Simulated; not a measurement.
# Bi2Na6, r2SCAN: a self-consistent calculation at fixed positions

Program: an electronic-structure code (development build), plane waves with its own PAW datasets. The cell is a known structure type with other elements put in, at an estimated volume, with no exact symmetry. It was generated, and needn't be a real material.

## Input

Lengths are in Å, energies in eV and positions fractional. Keys for the starting density, mixing and convergence are left out.

```yaml
crystal:
  lattice:
    - [5.47036266, -0.09767815, -0.0652583]
    - [-2.8197734, 4.88808425, 0.00658278]
    - [-0.1156515, -0.05330122, 10.12925298]
  atoms:
    - { symbol: Bi, position: [0.335757, 0.626094, 0.243358] }
    - { symbol: Bi, position: [0.704339, 0.358721, 0.758142] }
    - { symbol: Na, position: [0.002884, 0.020449, 0.276722] }
    - { symbol: Na, position: [0.018178, 0.018752, 0.725828] }
    - { symbol: Na, position: [0.296874, 0.659648, 0.585686] }
    - { symbol: Na, position: [0.661433, 0.347498, 0.100885] }
    - { symbol: Na, position: [0.375979, 0.682272, 0.929763] }
    - { symbol: Na, position: [0.690325, 0.369429, 0.431474] }
kpoints:
  mp_grid: { grid: [4, 4, 2], shift: [0.5, 0.5, 0.5] }
magnetization:
  spin_polarized: false
scf:
  occupations: { method: fermi_dirac }
  lower_state_search: "off"
hamiltonian:
  pseudopotentials: { kind: paw }
  xc: r2scan
basis:
  ecutwfc: 500
```

## Result

- Free energy: -33757.5116 eV per cell, -4219.6889 eV per atom (its zero depends on the PAW datasets)
- Energy extrapolated to zero smearing: -33757.5110 eV per cell
- Valence electrons: 84
- k-points at the start of the run: 16
- Spin: not polarised

Electrons near each atom are the smooth valence density's integral over a sphere (radii in Å: Bi 1.40, Na 1.40). The spheres may overlap, only waves up to 11 Å⁻¹ are summed, and the values aren't ionic charges.

| Atom | Electrons |
|---|---|
| Bi 1 | 12.93 |
| Bi 2 | 12.91 |
| Na 3 | 8.27 |
| Na 4 | 8.25 |
| Na 5 | 8.20 |
| Na 6 | 8.19 |
| Na 7 | 8.19 |
| Na 8 | 8.20 |

Long-wave Fourier components of the smooth valence density, as the integral over the cell of the density times exp(-iG·r), in electrons:

| h k l | d, Å | Re | Im |
|---|---|---|---|
| 0 0 1 | 10.127 | -1.91 | -0.57 |
| 0 0 2 | 5.063 | -22.7 | -1.92 |
| 0 1 0 | 4.837 | -17.3 | -1.07 |
| 1 -1 0 | 4.833 | -8.19 | 1.61 |
| 1 0 0 | 4.689 | -8.41 | 1.06 |
| 1 -1 -1 | 4.388 | -8.04 | 5.83 |
| 0 1 -1 | 4.384 | -5.36 | -1.15 |
| 0 1 1 | 4.346 | 2.94 | 3.09 |
| 1 -1 1 | 4.336 | 7.18 | -2.00 |
| 1 0 -1 | 4.297 | 0.10 | -2.12 |
| 1 0 1 | 4.213 | -12.5 | 3.00 |
| 1 -1 -2 | 3.523 | -11.9 | -3.78 |
| 0 1 -2 | 3.517 | -8.99 | 2.55 |
| 1 0 -2 | 3.485 | -9.87 | -0.17 |

This state isn't known to be the ground state.
